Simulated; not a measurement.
# Sr2F2Cl2, PBE: a self-consistent calculation at fixed positions

Program: an electronic-structure code (development build), plane waves with its own PAW datasets. The cell is a slab in vacuum. It was generated, and needn't be a real material.

## Input

Lengths are in Å, energies in eV and positions fractional. Keys for the starting density, mixing and convergence are left out.

```yaml
crystal:
  lattice:
    - [6.917195, 0.0, 0.0]
    - [-0.056328, -4.088424, 0.0]
    - [0.0, 0.0, 14.202045]
  atoms:
    - { symbol: Sr, position: [0.178268, 0.225126, 0.232016] }
    - { symbol: Sr, position: [0.816664, 0.717411, 0.066437] }
    - { symbol: F, position: [0.972011, 0.265687, 0.073116] }
    - { symbol: F, position: [0.973995, 0.709428, 0.212547] }
    - { symbol: Cl, position: [0.607505, 0.187096, 0.209241] }
    - { symbol: Cl, position: [0.353491, 0.749464, 0.104437] }
kpoints:
  mp_grid: { grid: [3, 5, 1], shift: [0.0, 0.0, 0.0] }
magnetization:
  spin_polarized: false
scf:
  occupations: { method: fermi_dirac }
  lower_state_search: "off"
hamiltonian:
  pseudopotentials: { kind: paw }
  xc: pbe
basis:
  ecutwfc: 420
```

## Result

- Free energy: -10874.7815 eV per cell, -1812.4636 eV per atom (its zero depends on the PAW datasets)
- Energy extrapolated to zero smearing: -10874.7815 eV per cell
- Valence electrons: 48
- k-points at the start of the run: 8
- Spin: not polarised

Electrons near each atom are the smooth valence density's integral over a sphere (radii in Å: Sr 1.40, F 0.96, Cl 1.28). The spheres may overlap, only waves up to 11 Å⁻¹ are summed, and the values aren't ionic charges.

| Atom | Electrons |
|---|---|
| Sr 1 | 7.98 |
| Sr 2 | 8.10 |
| F 3 | 6.73 |
| F 4 | 6.71 |
| Cl 5 | 6.22 |
| Cl 6 | 6.23 |

Long-wave Fourier components of the smooth valence density, as its integral over the cell times exp(-iG·r), in electrons:

| h k l | d, Å | Re | Im |
|---|---|---|---|
| 0 0 1 | 14.202 | 24.9 | -34.1 |
| 0 0 2 | 7.101 | -8.46 | -26.1 |
| 1 0 0 | 6.917 | 11.4 | 1.38 |
| 1 0 1 | 6.218 | 5.20 | -3.31 |
| 1 0 -1 | 6.218 | 8.19 | 11.0 |
| 1 0 2 | 4.955 | 2.11 | 0.23 |
| 1 0 -2 | 4.955 | -1.94 | 11.3 |
| 0 0 3 | 4.734 | -9.08 | -2.60 |
| 0 1 0 | 4.088 | -0.62 | 0.16 |
| 0 1 1 | 3.929 | -3.18 | 2.80 |
| 0 1 -1 | 3.929 | 0.24 | 3.61 |
| 1 0 3 | 3.907 | 5.81 | 1.32 |
| 1 0 -3 | 3.907 | -4.19 | 3.76 |
| 0 0 4 | 3.550 | 5.07 | -2.58 |

This state isn't known to be the ground state.
